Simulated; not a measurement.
# N6FeC6Ag3, r2SCAN +U: a self-consistent calculation at fixed positions

Program: an electronic-structure code (development build), plane waves with its own PAW datasets. The cell is disordered. It was generated, and needn't be a real material.

## Input

Lengths are in Å, energies in eV and positions fractional. Keys for the starting density, mixing and convergence are left out.

```yaml
crystal:
  lattice:
    - [7.11097, 1.283716, -0.317131]
    - [-0.147609, 6.373627, -0.667384]
    - [-0.234265, 0.782529, 6.746081]
  atoms:
    - { symbol: "N", position: [0.408392, 0.99184, 0.127032] }
    - { symbol: "N", position: [0.062666, 0.822618, 0.698238] }
    - { symbol: "N", position: [0.440961, 0.067418, 0.460989] }
    - { symbol: "N", position: [0.533922, 0.304753, 0.247819] }
    - { symbol: "N", position: [0.996317, 0.933868, 0.099057] }
    - { symbol: "N", position: [0.974338, 0.488073, 0.755993] }
    - { symbol: Fe, position: [0.275087, 0.576805, 0.003012] }
    - { symbol: C, position: [0.07166, 0.553928, 0.436075] }
    - { symbol: C, position: [0.011166, 0.299062, 0.062366] }
    - { symbol: C, position: [0.335048, 0.376411, 0.633918] }
    - { symbol: C, position: [0.113632, 0.074444, 0.455075] }
    - { symbol: C, position: [0.797714, 0.009735, 0.486902] }
    - { symbol: C, position: [0.278983, 0.050029, 0.79861] }
    - { symbol: Ag, position: [0.588939, 0.689044, 0.68203] }
    - { symbol: Ag, position: [0.728465, 0.656205, 0.181072] }
    - { symbol: Ag, position: [0.671699, 0.172164, 0.86911] }
kpoints:
  mp_grid: { grid: [3, 3, 3], shift: [0.5, 0.5, 0.0] }
magnetization:
  spin_polarized: false
scf:
  occupations: { method: gaussian, width: 0.1335 }
  lower_state_search: "off"
hamiltonian:
  pseudopotentials: { kind: paw }
  xc: r2scan
  hubbard:
    projectors: all-electron-ortho-atomic
    sites: [{ species: Fe, l: d, u_eff: 3.93 }]
basis:
  ecutwfc: 500
```

## Result

- Free energy: -31043.1645 eV per cell, -1940.1978 eV per atom (its zero depends on the PAW datasets)
- Energy extrapolated to zero smearing: -31043.1207 eV per cell
- Valence electrons: 127
- k-points at the start of the run: 14
- Spin: not polarised

Electrons near each atom are the smooth valence density's integral over a sphere (radii in Å: N 1.02, Fe 1.40, C 1.06, Ag 1.40). The spheres may overlap, only waves up to 11 Å⁻¹ are summed, and the values aren't ionic charges.

| Atom | Electrons |
|---|---|
| N 1 | 4.09 |
| N 2 | 4.13 |
| N 3 | 4.11 |
| N 4 | 4.12 |
| N 5 | 4.12 |
| N 6 | 4.15 |
| Fe 7 | 14.48 |
| C 8 | 2.84 |
| C 9 | 2.85 |
| C 10 | 2.91 |
| C 11 | 2.80 |
| C 12 | 2.83 |
| C 13 | 2.86 |
| Ag 14 | 17.69 |
| Ag 15 | 17.68 |
| Ag 16 | 17.67 |

Eigenvalues of the Hubbard occupation matrices (for one spin):

- Fe 7 3d: 0.08 0.12 0.99 0.99 0.99

Long-wave Fourier components of the smooth valence density, as the integral over the cell of the density times exp(-iG·r), in electrons:

| h k l | d, Å | Re | Im |
|---|---|---|---|
| 1 0 0 | 7.129 | -18.8 | 15.9 |
| 0 0 1 | 6.783 | 19.6 | 11.6 |
| 0 1 0 | 6.328 | -8.78 | 13.9 |
| 1 1 0 | 5.158 | -3.64 | 2.57 |
| 1 0 -1 | 5.067 | -0.79 | 8.31 |
| 1 0 1 | 4.774 | -1.01 | -6.64 |
| 0 1 1 | 4.677 | -4.16 | -0.21 |
| 0 1 -1 | 4.579 | -11.6 | -5.35 |
| 1 -1 0 | 4.397 | 3.98 | 2.90 |
| 1 1 -1 | 4.158 | 15.8 | 1.78 |
| 1 1 1 | 4.056 | 8.28 | 23.3 |
| 1 -1 -1 | 3.780 | -0.18 | 17.8 |
| 1 -1 1 | 3.606 | -25.3 | -6.19 |
| 2 0 0 | 3.564 | -10.7 | -21.3 |

This state isn't known to be the ground state. Spin polarisation was switched off, and a magnetic state may lie much lower.
